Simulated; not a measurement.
# F6VHf, LDA: a self-consistent calculation at fixed positions

Program: an electronic-structure code (development build), plane waves with its own PAW datasets. The cell matches entry 1532184 of the Crystallography Open Database, at 1.027 times its volume per atom.

## Input

Lengths are in Å, energies in eV and positions fractional. Keys for the starting density, mixing and convergence are left out.

```yaml
crystal:
  lattice:
    - [0.0, 4.05668, 4.05668]
    - [4.05668, 0.0, 4.05668]
    - [4.05668, 4.05668, 0.0]
  atoms:
    - { symbol: F, position: [0.24491, 0.24491, 0.75509] }
    - { symbol: F, position: [0.75509, 0.75509, 0.24491] }
    - { symbol: F, position: [0.75509, 0.24491, 0.24491] }
    - { symbol: F, position: [0.24491, 0.75509, 0.75509] }
    - { symbol: F, position: [0.24491, 0.75509, 0.24491] }
    - { symbol: F, position: [0.75509, 0.24491, 0.75509] }
    - { symbol: V, position: [0.5, 0.5, 0.5] }
    - { symbol: Hf, position: [0.0, 0.0, 0.0] }
kpoints:
  mp_grid: { grid: [4, 4, 4], shift: [0.0, 0.0, 0.0] }
magnetization:
  spin_polarized: true
  magnetic_field: 2.54
scf:
  occupations: { method: fermi_dirac }
hamiltonian:
  pseudopotentials: { kind: paw }
  xc: lda
total_charge: -2
basis:
  ecutwfc: 420
```

## Result

- Free energy: -23092.2095 eV per cell, -2886.5262 eV per atom (its zero depends on the PAW datasets)
- Energy extrapolated to zero smearing: -23092.1171 eV per cell
- Valence electrons: 83
- k-points at the start of the run: 8
- Spin: collinear
- Total spin moment of the cell: about 2.3 μB

Electrons near each atom are the smooth valence density's integral over a sphere (radii in Å: F 0.96, V 1.40, Hf 1.40). The spheres may overlap, only waves up to 11 Å⁻¹ are summed, and the values aren't ionic charges. The spin moments are the program's own, from other spheres that don't overlap.

| Atom | Electrons | Spin moment, μB |
|---|---|---|
| F 1 | 6.78 | 0.01 |
| F 2 | 6.78 | 0.01 |
| F 3 | 6.78 | 0.01 |
| F 4 | 6.78 | 0.01 |
| F 5 | 6.78 | 0.01 |
| F 6 | 6.78 | 0.01 |
| V 7 | 12.58 | 2.00 |
| Hf 8 | 25.03 | -0.18 |

Long-wave Fourier components of the smooth valence density, as its integral over the cell times exp(-iG·r), in electrons:

| h k l | d, Å | Re | Im |
|---|---|---|---|
| 0 0 1 | 4.684 | 12.1 | 0.00 |
| 0 1 0 | 4.684 | 12.1 | 0.00 |
| 1 0 0 | 4.684 | 12.1 | 0.00 |
| 1 1 1 | 4.684 | 12.1 | 0.00 |
| 0 1 1 | 4.057 | 42.6 | 0.00 |
| 1 0 1 | 4.057 | 42.6 | 0.00 |
| 1 1 0 | 4.057 | 42.6 | 0.00 |
| 0 1 -1 | 2.869 | 14.5 | 0.00 |
| 1 0 -1 | 2.869 | 14.5 | 0.00 |
| 1 1 2 | 2.869 | 14.5 | 0.00 |
| 1 2 1 | 2.869 | 14.5 | 0.00 |
| 1 -1 0 | 2.869 | 14.5 | 0.00 |
| 2 1 1 | 2.869 | 14.5 | 0.00 |
| 0 1 2 | 2.446 | 7.46 | 0.00 |

This state isn't known to be the ground state.
